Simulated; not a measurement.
# Sb2Ce, PBE: a self-consistent calculation at fixed positions

Program: an electronic-structure code (development build), plane waves with its own PAW datasets. The cell is disordered. It was generated, and needn't be a real material.

## Input

Lengths are in Å, energies in eV and positions fractional. Keys for the starting density, mixing and convergence are left out.

```yaml
crystal:
  lattice:
    - [4.110905, 0.417495, -0.407145]
    - [-0.736697, 4.832232, 0.181162]
    - [-0.101375, 0.684666, 4.509968]
  atoms:
    - { symbol: Sb, position: [0.911616, 0.243506, 0.395784] }
    - { symbol: Sb, position: [0.016481, 0.929121, 0.976476] }
    - { symbol: Ce, position: [0.466121, 0.487757, 0.808372] }
kpoints:
  mp_grid: { grid: [4, 4, 4], shift: [0.0, 0.0, 0.5] }
magnetization:
  spin_polarized: false
scf:
  occupations: { method: fermi_dirac }
  lower_state_search: "off"
hamiltonian:
  pseudopotentials: { kind: paw }
  xc: pbe
basis:
  ecutwfc: 420
```

## Result

- Free energy: -19545.6753 eV per cell, -6515.2251 eV per atom (its zero depends on the PAW datasets)
- Energy extrapolated to zero smearing: -19545.5544 eV per cell
- Valence electrons: 42
- k-points at the start of the run: 32
- Spin: not polarised

Electrons near each atom are the smooth valence density's integral over a sphere (radii in Å: Sb 1.40, Ce 1.40). The spheres may overlap, only waves up to 11 Å⁻¹ are summed, and the values aren't ionic charges.

| Atom | Electrons |
|---|---|
| Sb 1 | 13.24 |
| Sb 2 | 13.23 |
| Ce 3 | 9.36 |

Long-wave Fourier components of the smooth valence density, as its integral over the cell times exp(-iG·r), in electrons:

| h k l | d, Å | Re | Im |
|---|---|---|---|
| 0 1 0 | 4.801 | 3.30 | -7.43 |
| 0 0 1 | 4.461 | 4.98 | 1.67 |
| 1 0 0 | 4.127 | 13.6 | 3.22 |
| 0 1 1 | 3.616 | 0.23 | 7.91 |
| 1 0 -1 | 3.185 | -3.05 | 2.76 |
| 1 -1 0 | 3.185 | 8.31 | 3.85 |
| 1 1 0 | 3.077 | 18.0 | -3.06 |
| 0 1 -1 | 3.004 | 11.7 | 14.2 |
| 1 0 1 | 2.895 | 4.88 | -11.8 |
| 1 -1 -1 | 2.871 | 7.38 | -17.6 |
| 1 1 1 | 2.590 | -0.23 | 9.40 |
| 1 1 -1 | 2.480 | 9.63 | 6.33 |
| 0 2 0 | 2.401 | 0.22 | 5.52 |
| 1 -1 1 | 2.381 | 13.7 | -2.77 |

This state isn't known to be the ground state.
